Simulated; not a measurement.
# I4Os2, a composed functional: a self-consistent calculation at fixed positions

Program: an electronic-structure code (development build), plane waves with its own PAW datasets. The cell is a known structure type with other elements put in, at an estimated volume. It was generated, and needn't be a real material. It carries a charge of -1 e.

## Input

Lengths are in Å, energies in eV and positions fractional. Keys for the starting density, mixing and convergence are left out.

```yaml
crystal:
  lattice:
    - [0.0, 0.0, 6.124567]
    - [6.114419, 0.0, 0.0]
    - [3.057209, 5.741972, -3.062284]
  atoms:
    - { symbol: I, position: [0.11811, 0.1032, 0.23622] }
    - { symbol: I, position: [0.88189, 0.8968, 0.76378] }
    - { symbol: I, position: [0.38189, 0.33942, 0.76378] }
    - { symbol: I, position: [0.61811, 0.66058, 0.23622] }
    - { symbol: Os, position: [0.25, 0.0, 0.0] }
    - { symbol: Os, position: [0.75, 0.0, 0.0] }
kpoints:
  mp_grid: { grid: [4, 4, 3], shift: [0.5, 0.0, 0.0] }
magnetization:
  spin_polarized: false
scf:
  occupations: { method: fermi_dirac, width: 0.0173 }
  lower_state_search: "off"
hamiltonian:
  pseudopotentials: { kind: paw }
  xc: { exchange: r2scan, correlation: pbesol }
total_charge: -1
basis:
  ecutwfc: 500
```

## Result

- Free energy: -52958.4694 eV per cell, -8826.4116 eV per atom (its zero depends on the PAW datasets)
- Energy extrapolated to zero smearing: -52958.4663 eV per cell
- Valence electrons: 101
- k-points at the start of the run: 24
- Spin: not polarised

Electrons near each atom are the smooth valence density's integral over a sphere (radii in Å: I 1.40, Os 1.40). The spheres may overlap, only waves up to 11 Å⁻¹ are summed, and the values aren't ionic charges.

| Atom | Electrons |
|---|---|
| I 1 | 15.40 |
| I 2 | 15.40 |
| I 3 | 15.40 |
| I 4 | 15.40 |
| Os 5 | 15.33 |
| Os 6 | 15.33 |

Long-wave Fourier components of the smooth valence density, as the integral over the cell of the density times exp(-iG·r), in electrons:

| h k l | d, Å | Re | Im |
|---|---|---|---|
| 0 0 1 | 5.742 | 32.1 | 0.00 |
| 0 1 1 | 5.397 | 34.0 | 0.00 |
| 0 1 0 | 5.397 | 34.0 | 0.00 |
| 1 -1 0 | 3.456 | 44.1 | 0.00 |
| 1 1 1 | 3.456 | -44.1 | 0.00 |
| 1 1 -1 | 3.456 | 44.1 | 0.00 |
| 1 -1 -2 | 3.456 | -44.1 | 0.00 |
| 0 1 2 | 3.245 | 14.8 | 0.00 |
| 0 1 -1 | 3.245 | 14.8 | 0.00 |
| 2 0 -1 | 3.062 | 22.4 | 0.00 |
| 0 2 1 | 3.057 | -19.7 | 0.00 |
| 0 0 2 | 2.871 | -20.7 | 0.00 |
| 2 0 0 | 2.702 | -13.4 | 0.00 |
| 2 0 -2 | 2.702 | -13.4 | 0.00 |

This state isn't known to be the ground state.
